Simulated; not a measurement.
# Ir4Th2, a composed functional: a self-consistent calculation at fixed positions

Program: an electronic-structure code (development build), plane waves with its own PAW datasets. The cell matches entry 1539213 of the Crystallography Open Database, at 0.965 times its volume per atom.

## Input

Lengths are in Å, energies in eV and positions fractional. Keys for the starting density, mixing and convergence are left out.

```yaml
crystal:
  lattice:
    - [0.0, 3.7845731, 3.7845731]
    - [3.7845731, 0.0, 3.7845731]
    - [3.7845731, 3.7845731, 0.0]
  atoms:
    - { symbol: Ir, position: [0.625, 0.625, 0.625] }
    - { symbol: Ir, position: [0.125, 0.625, 0.625] }
    - { symbol: Ir, position: [0.625, 0.625, 0.125] }
    - { symbol: Ir, position: [0.625, 0.125, 0.625] }
    - { symbol: Th, position: [0.0, 0.0, 0.0] }
    - { symbol: Th, position: [0.25, 0.25, 0.25] }
kpoints:
  mp_grid: { grid: [3, 3, 3], shift: [0, 0, 0] }
magnetization:
  spin_polarized: false
scf:
  occupations: { method: gaussian, width: 0.0463 }
hamiltonian:
  pseudopotentials: { kind: paw }
  xc:
    exchange: pbe
    correlation: pbe
    exx: { coeff: 0.196, omega: 0.2 }
basis:
  ecutwfc: 420
```

## Result

The hybrid ran on the mesh above. Its free energy and density were then corrected to a 4×4×4 mesh, by adding the change that a PBE run showed between the two meshes.

- Free energy: -74222.3573 eV per cell, -12370.3929 eV per atom (its zero depends on the PAW datasets)
- Valence electrons: 92
- k-points at the start of the run: 4
- Spin: not polarised

Electrons near each atom are the smooth valence density's integral over a sphere (radii in Å: Ir 1.40, Th 1.40). The spheres may overlap, only waves up to 11 Å⁻¹ are summed, and the values aren't ionic charges.

| Atom | Electrons |
|---|---|
| Ir 1 | 16.29 |
| Ir 2 | 16.29 |
| Ir 3 | 16.29 |
| Ir 4 | 16.29 |
| Th 5 | 8.69 |
| Th 6 | 8.69 |

Long-wave Fourier components of the smooth valence density, as its integral over the cell times exp(-iG·r), in electrons:

| h k l | d, Å | Re | Im |
|---|---|---|---|
| 0 1 0 | 4.370 | -11.7 | 11.7 |
| 1 0 0 | 4.370 | -11.7 | 11.7 |
| 0 0 1 | 4.370 | -11.7 | 11.7 |
| 1 1 1 | 4.370 | -11.7 | -11.7 |
| 1 -1 0 | 2.676 | 5.63 | 0.00 |
| 0 1 -1 | 2.676 | 5.63 | 0.00 |
| 1 0 -1 | 2.676 | 5.63 | 0.00 |
| 1 2 1 | 2.676 | 5.63 | 0.00 |
| 2 1 1 | 2.676 | 5.63 | 0.00 |
| 1 1 2 | 2.676 | 5.63 | 0.00 |
| 0 2 1 | 2.282 | 11.9 | 11.9 |
| 1 2 0 | 2.282 | 11.9 | 11.9 |
| 1 -1 1 | 2.282 | 11.9 | -11.9 |
| 1 -1 -1 | 2.282 | 11.9 | 11.9 |

This state isn't known to be the ground state.
